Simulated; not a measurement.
# ZrRb2Cl6, PBE: a self-consistent calculation at fixed positions

Program: an electronic-structure code (development build), plane waves with its own PAW datasets. The cell is strained, with displaced atoms. It was generated, and needn't be a real material.

## Input

Lengths are in Å, energies in eV and positions fractional. Keys for the starting density, mixing and convergence are left out.

```yaml
crystal:
  lattice:
    - [0.020395, 5.12483, 5.140063]
    - [5.140488, -0.009678, 5.170136]
    - [5.165989, 5.180404, -0.035179]
  atoms:
    - { symbol: Zr, position: [0.995363, 0.997553, 0.007714] }
    - { symbol: Rb, position: [0.262457, 0.260004, 0.236925] }
    - { symbol: Rb, position: [0.739852, 0.762077, 0.754724] }
    - { symbol: Cl, position: [0.766394, 0.240599, 0.234735] }
    - { symbol: Cl, position: [0.245963, 0.766628, 0.243121] }
    - { symbol: Cl, position: [0.248438, 0.774236, 0.751435] }
    - { symbol: Cl, position: [0.767131, 0.239946, 0.763961] }
    - { symbol: Cl, position: [0.249166, 0.232031, 0.762704] }
    - { symbol: Cl, position: [0.764508, 0.763483, 0.239133] }
kpoints:
  mp_grid: { grid: [3, 3, 3], shift: [0.0, 0.0, 0.5] }
magnetization:
  spin_polarized: false
scf:
  occupations: { method: gaussian, width: 0.2008 }
  lower_state_search: "off"
hamiltonian:
  pseudopotentials: { kind: paw }
  xc: pbe
basis:
  ecutwfc: 420
```

## Result

- Free energy: -17213.2584 eV per cell, -1912.5843 eV per atom (its zero depends on the PAW datasets)
- Energy extrapolated to zero smearing: -17213.2584 eV per cell
- Valence electrons: 72
- k-points at the start of the run: 14
- Spin: not polarised

Electrons near each atom are the smooth valence density's integral over a sphere (radii in Å: Zr 1.40, Rb 1.40, Cl 1.28). The spheres may overlap, only waves up to 11 Å⁻¹ are summed, and the values aren't ionic charges.

| Atom | Electrons |
|---|---|
| Zr 1 | 10.03 |
| Rb 2 | 7.43 |
| Rb 3 | 7.43 |
| Cl 4 | 6.26 |
| Cl 5 | 6.23 |
| Cl 6 | 6.24 |
| Cl 7 | 6.25 |
| Cl 8 | 6.23 |
| Cl 9 | 6.26 |

Long-wave Fourier components of the smooth valence density, as the integral over the cell of the density times exp(-iG·r), in electrons:

| h k l | d, Å | Re | Im |
|---|---|---|---|
| 0 0 1 | 6.000 | 12.6 | -0.38 |
| 0 1 0 | 5.961 | 13.0 | 0.06 |
| 1 1 1 | 5.946 | 12.3 | -0.24 |
| 1 0 0 | 5.915 | 10.5 | 0.10 |
| 1 1 0 | 5.172 | 7.14 | -0.01 |
| 1 0 1 | 5.157 | 7.14 | -0.30 |
| 0 1 1 | 5.143 | 7.20 | -0.09 |
| 0 1 -1 | 3.675 | 8.59 | -1.53 |
| 1 1 2 | 3.658 | 8.62 | 0.02 |
| 1 0 -1 | 3.649 | 8.46 | 1.18 |
| 1 2 1 | 3.645 | 8.67 | -1.06 |
| 2 1 1 | 3.629 | 8.49 | 0.54 |
| 1 -1 0 | 3.625 | 8.52 | 0.42 |
| 1 1 -1 | 3.131 | 3.96 | 0.70 |

This state isn't known to be the ground state.
